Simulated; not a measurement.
# Sn2Li2, a composed functional: a self-consistent calculation at fixed positions

Program: an electronic-structure code (development build), plane waves with its own PAW datasets. The cell is a known structure type with other elements put in, then strained and with its atoms displaced. It was generated, and needn't be a real material.

## Input

Lengths are in Å, energies in eV and positions fractional. Keys for the starting density, mixing and convergence are left out.

```yaml
crystal:
  lattice:
    - [-0.046084, 3.478578, 3.453955]
    - [3.433155, -0.024531, 3.432402]
    - [3.417444, 3.441315, -0.00882]
  atoms:
    - { symbol: Sn, position: [0.067168, 0.003065, 0.980633] }
    - { symbol: Sn, position: [0.331871, 0.15215, 0.258328] }
    - { symbol: Li, position: [0.492726, 0.536676, 0.465391] }
    - { symbol: Li, position: [0.738116, 0.754181, 0.793412] }
kpoints:
  mp_grid: { grid: [5, 5, 5], shift: [0.0, 0.5, 0.5] }
magnetization:
  spin_polarized: false
scf:
  occupations: { method: fermi_dirac, width: 0.1427 }
  lower_state_search: "off"
hamiltonian:
  pseudopotentials: { kind: paw }
  xc: { exchange: r2scan, correlation: pbesol }
basis:
  ecutwfc: 500
```

## Result

- Free energy: -12506.4415 eV per cell, -3126.6104 eV per atom (its zero depends on the PAW datasets)
- Energy extrapolated to zero smearing: -12506.3773 eV per cell
- Valence electrons: 34
- k-points at the start of the run: 63
- Spin: not polarised

Electrons near each atom are the smooth valence density's integral over a sphere (radii in Å: Sn 1.40, Li 1.40). The spheres may overlap, only waves up to 11 Å⁻¹ are summed, and the values aren't ionic charges.

| Atom | Electrons |
|---|---|
| Sn 1 | 12.32 |
| Sn 2 | 12.35 |
| Li 3 | 2.69 |
| Li 4 | 2.61 |

Long-wave Fourier components of the smooth valence density, as its integral over the cell times exp(-iG·r), in electrons:

| h k l | d, Å | Re | Im |
|---|---|---|---|
| 1 0 0 | 4.031 | 1.93 | -11.0 |
| 0 1 0 | 3.998 | 13.9 | -5.77 |
| 0 0 1 | 3.974 | 7.95 | -7.24 |
| 1 1 1 | 3.960 | 6.45 | 4.74 |
| 1 0 1 | 3.472 | 0.99 | 3.17 |
| 0 1 1 | 3.448 | 1.45 | -3.39 |
| 1 1 0 | 3.447 | -0.88 | -5.31 |
| 1 -1 0 | 2.469 | 12.2 | -8.00 |
| 2 1 1 | 2.451 | 14.1 | -7.60 |
| 1 0 -1 | 2.449 | 14.8 | -6.14 |
| 0 1 -1 | 2.442 | 14.8 | 2.85 |
| 1 2 1 | 2.427 | 14.5 | 1.12 |
| 1 1 2 | 2.425 | 16.1 | -1.70 |
| 2 0 1 | 2.105 | 7.44 | -3.03 |

This state isn't known to be the ground state.
